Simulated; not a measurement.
# Ti3S6Sr, a composed functional: a self-consistent calculation at fixed positions

Program: an electronic-structure code (development build), plane waves with its own PAW datasets. The cell is a known structure type with other elements put in, at an estimated volume. It was generated, and needn't be a real material.

## Input

Lengths are in Å, energies in eV and positions fractional. Keys for the starting density, mixing and convergence are left out.

```yaml
crystal:
  lattice:
    - [6.205359, 0.0, 0.0]
    - [-3.10268, 5.374, 0.0]
    - [-3.10268, 1.791333, 5.973186]
  atoms:
    - { symbol: Ti, position: [0.337, 0.663, 0.011] }
    - { symbol: Ti, position: [0.663, 0.337, 0.989] }
    - { symbol: S, position: [0.583, 0.76, 0.741] }
    - { symbol: S, position: [0.24, 0.082, 0.741] }
    - { symbol: S, position: [0.918, 0.417, 0.741] }
    - { symbol: S, position: [0.417, 0.24, 0.259] }
    - { symbol: S, position: [0.76, 0.918, 0.259] }
    - { symbol: S, position: [0.082, 0.583, 0.259] }
    - { symbol: Ti, position: [0.0, 0.0, 0.0] }
    - { symbol: Sr, position: [0.5, 0.5, 0.5] }
kpoints:
  mp_grid: { grid: [4, 4, 3], shift: [0.0, 0.0, 0.0] }
magnetization:
  spin_polarized: false
scf:
  occupations: { method: tetrahedron }
  lower_state_search: "off"
hamiltonian:
  pseudopotentials: { kind: paw }
  xc: { exchange: { rpw86: 0.34, rpbe: 0.66 }, correlation: pbe }
basis:
  ecutwfc: 420
```

## Result

- Free energy: -16556.3917 eV per cell, -1655.6392 eV per atom (its zero depends on the PAW datasets)
- Valence electrons: 82
- k-points at the start of the run: 26
- Spin: not polarised

Electrons near each atom are the smooth valence density's integral over a sphere (radii in Å: Ti 1.40, S 1.32, Sr 1.40). The spheres may overlap, only waves up to 11 Å⁻¹ are summed, and the values aren't ionic charges.

| Atom | Electrons |
|---|---|
| Ti 1 | 10.71 |
| Ti 2 | 10.71 |
| S 3 | 5.38 |
| S 4 | 5.38 |
| S 5 | 5.38 |
| S 6 | 5.38 |
| S 7 | 5.38 |
| S 8 | 5.38 |
| Ti 9 | 10.70 |
| Sr 10 | 8.64 |

Long-wave Fourier components of the smooth valence density, as its integral over the cell times exp(-iG·r), in electrons:

| h k l | d, Å | Re | Im |
|---|---|---|---|
| 0 0 1 | 5.973 | 21.0 | 0.00 |
| 0 1 0 | 5.147 | -7.19 | 0.00 |
| 1 0 0 | 5.147 | -7.19 | 0.00 |
| 1 -1 -1 | 5.147 | -7.19 | 0.00 |
| 1 -1 0 | 4.609 | 7.56 | 0.00 |
| 0 1 1 | 4.609 | 7.56 | 0.00 |
| 1 0 -1 | 4.609 | 7.56 | 0.00 |
| 0 1 -1 | 3.441 | 4.16 | 0.00 |
| 1 0 1 | 3.441 | 4.16 | 0.00 |
| 1 -1 -2 | 3.441 | 4.16 | 0.00 |
| 1 -2 -1 | 3.103 | 18.8 | 0.00 |
| 1 1 0 | 3.103 | 18.8 | 0.00 |
| 2 -1 -1 | 3.103 | 18.8 | 0.00 |
| 0 0 2 | 2.987 | 10.2 | 0.00 |

This state isn't known to be the ground state.
